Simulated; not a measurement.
# Pd4I2Al, PBE: a self-consistent calculation at fixed positions

Program: an electronic-structure code (development build), plane waves with its own PAW datasets. The cell is a crystal's, with a point defect. It was generated, and needn't be a real material.

## Input

Lengths are in Å, energies in eV and positions fractional. Keys for the starting density, mixing and convergence are left out.

```yaml
crystal:
  lattice:
    - [0.049826, 4.124553, 0.005404]
    - [4.110036, 0.049826, 0.00509]
    - [2.067648, 2.074146, -10.05585]
  atoms:
    - { symbol: Pd, position: [0.995435, 0.010981, 0.999627] }
    - { symbol: I, position: [0.185175, 0.161245, 0.647333] }
    - { symbol: I, position: [0.82248, 0.791034, 0.372268] }
    - { symbol: Pd, position: [0.59666, 0.057072, 0.821365] }
    - { symbol: Pd, position: [0.072067, 0.568589, 0.831741] }
    - { symbol: Pd, position: [0.41209, 0.890893, 0.179405] }
    - { symbol: Al, position: [0.530097, 0.524043, 0.998588] }
kpoints:
  mp_grid: { grid: [5, 5, 2], shift: [0.0, 0.5, 0.0] }
magnetization:
  spin_polarized: false
scf:
  occupations: { method: fermi_dirac, width: 0.1029 }
  lower_state_search: "off"
hamiltonian:
  pseudopotentials: { kind: paw }
  xc: pbe
basis:
  ecutwfc: 420
```

## Result

- Free energy: -43456.8179 eV per cell, -6208.1168 eV per atom (its zero depends on the PAW datasets)
- Energy extrapolated to zero smearing: -43456.7450 eV per cell
- Valence electrons: 109
- k-points at the start of the run: 26
- Spin: not polarised

Electrons near each atom are the smooth valence density's integral over a sphere (radii in Å: Pd 1.40, I 1.40, Al 1.40). The spheres may overlap, only waves up to 11 Å⁻¹ are summed, and the values aren't ionic charges.

| Atom | Electrons |
|---|---|
| Pd 1 | 17.29 |
| I 2 | 15.09 |
| I 3 | 15.02 |
| Pd 4 | 17.35 |
| Pd 5 | 17.37 |
| Pd 6 | 17.14 |
| Al 7 | 2.04 |

Long-wave Fourier components of the smooth valence density, as its integral over the cell times exp(-iG·r), in electrons:

| h k l | d, Å | Re | Im |
|---|---|---|---|
| 0 0 1 | 10.061 | 22.3 | 16.3 |
| 0 0 2 | 5.030 | -14.4 | 13.9 |
| 1 0 0 | 4.042 | 12.5 | -4.93 |
| 1 0 1 | 4.038 | 10.8 | 8.29 |
| 0 1 0 | 4.028 | 33.7 | 10.5 |
| 0 1 1 | 4.024 | 35.0 | -4.27 |
| 1 0 -1 | 3.517 | -5.50 | -13.3 |
| 1 0 2 | 3.509 | -8.17 | 16.6 |
| 0 1 -1 | 3.508 | -12.0 | 7.29 |
| 0 1 2 | 3.500 | -12.3 | -14.8 |
| 0 0 3 | 3.354 | -5.34 | -3.50 |
| 1 1 1 | 2.947 | -2.46 | -4.39 |
| 1 0 -2 | 2.884 | 39.0 | -4.69 |
| 0 1 -2 | 2.879 | 15.3 | 6.55 |

This state isn't known to be the ground state.
